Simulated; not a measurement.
# HfTe2F6, r2SCAN: a self-consistent calculation at fixed positions

Program: an electronic-structure code (development build), plane waves with its own PAW datasets. The cell is disordered. It was generated, and needn't be a real material.

## Input

Lengths are in Å, energies in eV and positions fractional. Keys for the starting density, mixing and convergence are left out.

```yaml
crystal:
  lattice:
    - [4.542741, 0.107653, 0.046111]
    - [0.250306, 5.731702, 1.024484]
    - [-0.144173, -0.846782, 5.237577]
  atoms:
    - { symbol: Hf, position: [0.55888, 0.784041, 0.119006] }
    - { symbol: Te, position: [0.862891, 0.241703, 0.357157] }
    - { symbol: Te, position: [0.082676, 0.439585, 0.858965] }
    - { symbol: F, position: [0.994271, 0.939694, 0.818902] }
    - { symbol: F, position: [0.347455, 0.414004, 0.36825] }
    - { symbol: F, position: [0.214561, 0.923413, 0.517672] }
    - { symbol: F, position: [0.426122, 0.179006, 0.618744] }
    - { symbol: F, position: [0.642563, 0.215715, 0.925179] }
    - { symbol: F, position: [0.649975, 0.890492, 0.619528] }
kpoints:
  mp_grid: { grid: [4, 3, 4], shift: [0.0, 0.5, 0.0] }
magnetization:
  spin_polarized: false
scf:
  occupations: { method: fermi_dirac }
  lower_state_search: "off"
hamiltonian:
  pseudopotentials: { kind: paw }
  xc: r2scan
basis:
  ecutwfc: 500
```

## Result

- Free energy: -34567.8128 eV per cell, -3840.8681 eV per atom (its zero depends on the PAW datasets)
- Energy extrapolated to zero smearing: -34567.7262 eV per cell
- Valence electrons: 100
- k-points at the start of the run: 26
- Spin: not polarised

Electrons near each atom are the smooth valence density's integral over a sphere (radii in Å: Hf 1.40, Te 1.40, F 0.96). The spheres may overlap, only waves up to 11 Å⁻¹ are summed, and the values aren't ionic charges.

| Atom | Electrons |
|---|---|
| Hf 1 | 23.22 |
| Te 2 | 13.66 |
| Te 3 | 13.78 |
| F 4 | 6.62 |
| F 5 | 6.67 |
| F 6 | 6.62 |
| F 7 | 6.68 |
| F 8 | 6.66 |
| F 9 | 6.63 |

Long-wave Fourier components of the smooth valence density, as its integral over the cell times exp(-iG·r), in electrons:

| h k l | d, Å | Re | Im |
|---|---|---|---|
| 0 1 0 | 5.814 | 8.64 | -2.30 |
| 0 0 1 | 5.306 | 4.48 | -1.27 |
| 1 0 0 | 4.533 | -10.2 | 6.83 |
| 0 1 1 | 3.952 | -0.98 | 18.3 |
| 0 1 -1 | 3.886 | -14.2 | 10.7 |
| 1 1 0 | 3.699 | -9.70 | -7.46 |
| 1 0 -1 | 3.484 | -12.8 | -5.60 |
| 1 -1 0 | 3.462 | -6.44 | 25.8 |
| 1 0 1 | 3.409 | 3.41 | 22.0 |
| 1 1 -1 | 3.045 | 8.94 | 2.34 |
| 1 1 1 | 3.024 | -26.8 | -11.2 |
| 1 -1 -1 | 2.936 | -17.7 | 15.8 |
| 0 2 0 | 2.907 | -15.3 | 23.9 |
| 1 -1 1 | 2.864 | 13.7 | 11.5 |

This state isn't known to be the ground state.
